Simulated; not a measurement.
# MoKRb2F6, a composed functional: a self-consistent calculation at fixed positions

Program: an electronic-structure code (development build), plane waves with its own PAW datasets. The cell is strained, with displaced atoms. It was generated, and needn't be a real material.

## Input

Lengths are in Å, energies in eV and positions fractional. Keys for the starting density, mixing and convergence are left out.

```yaml
crystal:
  lattice:
    - [-0.168894, 4.460307, 4.459858]
    - [4.163748, -0.020116, 4.31108]
    - [4.300573, 4.448353, -0.156941]
  atoms:
    - { symbol: Mo, position: [0.012995, 0.998882, 0.995406] }
    - { symbol: K, position: [0.464366, 0.49163, 0.484258] }
    - { symbol: Rb, position: [0.198516, 0.313492, 0.267894] }
    - { symbol: Rb, position: [0.742763, 0.792865, 0.755065] }
    - { symbol: F, position: [0.816562, 0.16123, 0.258885] }
    - { symbol: F, position: [0.226663, 0.799087, 0.218423] }
    - { symbol: F, position: [0.288081, 0.724019, 0.746757] }
    - { symbol: F, position: [0.779489, 0.225509, 0.762909] }
    - { symbol: F, position: [0.256004, 0.222869, 0.737209] }
    - { symbol: F, position: [0.771635, 0.742562, 0.254872] }
kpoints:
  mp_grid: { grid: [4, 4, 4], shift: [0.0, 0.5, 0.0] }
magnetization:
  spin_polarized: false
scf:
  occupations: { method: fermi_dirac, width: 0.0486 }
  lower_state_search: "off"
hamiltonian:
  pseudopotentials: { kind: paw }
  xc: { exchange: { pbe: 0.41, slater: 0.59 }, correlation: pbe }
basis:
  ecutwfc: 420
```

## Result

- Free energy: -17505.5114 eV per cell, -1750.5511 eV per atom (its zero depends on the PAW datasets)
- Energy extrapolated to zero smearing: -17505.4236 eV per cell
- Valence electrons: 83
- k-points at the start of the run: 32
- Spin: not polarised

Electrons near each atom are the smooth valence density's integral over a sphere (radii in Å: Mo 1.40, K 1.40, Rb 1.40, F 0.96). The spheres may overlap, only waves up to 11 Å⁻¹ are summed, and the values aren't ionic charges.

| Atom | Electrons |
|---|---|
| Mo 1 | 12.92 |
| K 2 | 8.17 |
| Rb 3 | 7.46 |
| Rb 4 | 7.45 |
| F 5 | 6.75 |
| F 6 | 6.73 |
| F 7 | 6.66 |
| F 8 | 6.67 |
| F 9 | 6.70 |
| F 10 | 6.65 |

Long-wave Fourier components of the smooth valence density, as its integral over the cell times exp(-iG·r), in electrons:

| h k l | d, Å | Re | Im |
|---|---|---|---|
| 1 0 0 | 5.223 | 9.72 | -2.62 |
| 0 0 1 | 5.204 | 3.94 | -0.18 |
| 0 1 0 | 4.990 | 9.11 | 0.83 |
| 1 1 1 | 4.959 | 7.83 | -2.72 |
| 1 0 1 | 4.464 | 17.0 | -5.34 |
| 1 1 0 | 4.456 | 17.3 | 1.76 |
| 0 1 1 | 4.309 | 19.0 | 3.28 |
| 1 0 -1 | 3.211 | 11.4 | 5.88 |
| 0 1 -1 | 3.157 | 10.4 | 1.82 |
| 2 1 1 | 3.150 | 9.79 | -0.77 |
| 1 -1 0 | 3.112 | 12.9 | 8.50 |
| 1 1 2 | 3.089 | 9.63 | 0.38 |
| 1 2 1 | 2.995 | 9.52 | -9.34 |
| 2 1 0 | 2.733 | 0.46 | -3.32 |

This state isn't known to be the ground state.
